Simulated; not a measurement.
# PS4Cu3, r2SCAN +U: a self-consistent calculation at fixed positions

Program: an electronic-structure code (development build), plane waves with its own PAW datasets. The cell is a known structure type with other elements put in, at an estimated volume. It was generated, and needn't be a real material.

## Input

Lengths are in Å, energies in eV and positions fractional. Keys for the starting density, mixing and convergence are left out.

```yaml
crystal:
  lattice:
    - [0.0, 5.21550994, 0.0]
    - [5.21550994, 0.0, 0.0]
    - [2.60775547, 2.60775547, -5.21550994]
  atoms:
    - { symbol: P, position: [0.0, 0.0, 0.0] }
    - { symbol: S, position: [0.375, 0.375, 0.75] }
    - { symbol: S, position: [0.625, 0.125, 0.25] }
    - { symbol: S, position: [0.875, 0.875, 0.75] }
    - { symbol: S, position: [0.125, 0.625, 0.25] }
    - { symbol: Cu, position: [0.75, 0.25, 0.5] }
    - { symbol: Cu, position: [0.25, 0.75, 0.5] }
    - { symbol: Cu, position: [0.5, 0.5, 0.0] }
kpoints:
  mp_grid: { grid: [4, 4, 4], shift: [0.0, 0.0, 0.5] }
magnetization:
  spin_polarized: true
scf:
  occupations: { method: fermi_dirac }
hamiltonian:
  pseudopotentials: { kind: paw }
  xc: r2scan
  hubbard:
    projectors: all-electron-ortho-atomic
    sites: [{ species: Cu, l: d, u_eff: 6.61 }]
basis:
  ecutwfc: 500
```

## Result

- Free energy: -24276.6314 eV per cell, -3034.5789 eV per atom (its zero depends on the PAW datasets)
- Energy extrapolated to zero smearing: -24276.6287 eV per cell
- Valence electrons: 86
- k-points at the start of the run: 11
- Spin: collinear, with every site's spin moment under 0.01 μB

Electrons near each atom are the smooth valence density's integral over a sphere (radii in Å: P 1.39, S 1.32, Cu 1.40). The spheres may overlap, only waves up to 11 Å⁻¹ are summed, and the values aren't ionic charges.

| Atom | Electrons |
|---|---|
| P 1 | 4.62 |
| S 2 | 5.49 |
| S 3 | 5.49 |
| S 4 | 5.49 |
| S 5 | 5.49 |
| Cu 6 | 18.99 |
| Cu 7 | 18.99 |
| Cu 8 | 18.98 |

Long-wave Fourier components of the smooth valence density, as the integral over the cell of the density times exp(-iG·r), in electrons:

| h k l | d, Å | Re | Im |
|---|---|---|---|
| 0 0 1 | 5.215 | -13.8 | 0.00 |
| 0 1 1 | 4.665 | -13.8 | 0.00 |
| 1 0 1 | 4.665 | -13.8 | 0.00 |
| 0 1 0 | 4.665 | -13.8 | 0.00 |
| 1 0 0 | 4.665 | -13.8 | 0.00 |
| 1 1 1 | 3.688 | -13.7 | 0.00 |
| 1 -1 0 | 3.688 | -13.7 | 0.00 |
| 1 1 2 | 3.011 | 45.6 | -10.4 |
| 1 -1 1 | 3.011 | 45.6 | 10.4 |
| 1 -1 -1 | 3.011 | 45.6 | -10.4 |
| 1 1 0 | 3.011 | 45.6 | 10.4 |
| 0 1 2 | 2.893 | -13.1 | 0.00 |
| 0 1 -1 | 2.893 | -13.1 | 0.00 |
| 1 0 2 | 2.893 | -13.1 | 0.00 |

This state isn't known to be the ground state.
